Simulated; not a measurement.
# Na2Be2Pd2, r2SCAN: a self-consistent calculation at fixed positions

Program: an electronic-structure code (development build), plane waves with its own PAW datasets. The cell is a known structure type with other elements put in, at an estimated volume. It was generated, and needn't be a real material.

## Input

Lengths are in Å, energies in eV and positions fractional. Keys for the starting density, mixing and convergence are left out.

```yaml
crystal:
  lattice:
    - [3.663858, 0.0, 0.0]
    - [-1.831929, 3.172997, 0.0]
    - [0.0, 0.0, 8.582252]
  atoms:
    - { symbol: Na, position: [0.0, 0.0, 0.0] }
    - { symbol: Na, position: [0.0, 0.0, 0.5] }
    - { symbol: Be, position: [0.3333, 0.6667, 0.75] }
    - { symbol: Be, position: [0.6666, 0.3333, 0.25] }
    - { symbol: Pd, position: [0.3333, 0.6667, 0.25] }
    - { symbol: Pd, position: [0.6666, 0.3333, 0.75] }
kpoints:
  mp_grid: { grid: [6, 6, 2], shift: [0.0, 0.0, 0.5] }
magnetization:
  spin_polarized: false
scf:
  occupations: { method: methfessel_paxton, width: 0.1018 }
  lower_state_search: "off"
hamiltonian:
  pseudopotentials: { kind: paw }
  xc: r2scan
basis:
  ecutwfc: 500
```

## Result

- Free energy: -17135.0294 eV per cell, -2855.8382 eV per atom (its zero depends on the PAW datasets)
- Energy extrapolated to zero smearing: -17135.0287 eV per cell
- Valence electrons: 58
- k-points at the start of the run: 13
- Spin: not polarised

Electrons near each atom are the smooth valence density's integral over a sphere (radii in Å: Na 1.40, Be 1.31, Pd 1.40). The spheres may overlap, only waves up to 11 Å⁻¹ are summed, and the values aren't ionic charges.

| Atom | Electrons |
|---|---|
| Na 1 | 8.38 |
| Na 2 | 8.38 |
| Be 3 | 2.42 |
| Be 4 | 2.42 |
| Pd 5 | 17.51 |
| Pd 6 | 17.51 |

Long-wave Fourier components of the smooth valence density, as its integral over the cell times exp(-iG·r), in electrons:

| h k l | d, Å | Re | Im |
|---|---|---|---|
| 0 0 2 | 4.291 | -16.0 | 0.00 |
| 0 1 0 | 3.173 | 0.87 | 0.00 |
| 1 0 0 | 3.173 | 0.87 | 0.00 |
| 1 -1 0 | 3.173 | 0.87 | 0.00 |
| 0 1 1 | 2.976 | 19.2 | 0.00 |
| 0 1 -1 | 2.976 | -19.2 | 0.00 |
| 1 0 1 | 2.976 | -19.2 | -0.01 |
| 1 0 -1 | 2.976 | 19.2 | 0.01 |
| 1 -1 1 | 2.976 | 19.2 | 0.01 |
| 1 -1 -1 | 2.976 | -19.2 | -0.01 |
| 0 1 2 | 2.551 | 22.7 | 0.00 |
| 0 1 -2 | 2.551 | 22.7 | 0.00 |
| 1 0 2 | 2.551 | 22.7 | 0.00 |
| 1 0 -2 | 2.551 | 22.7 | 0.00 |

This state isn't known to be the ground state.
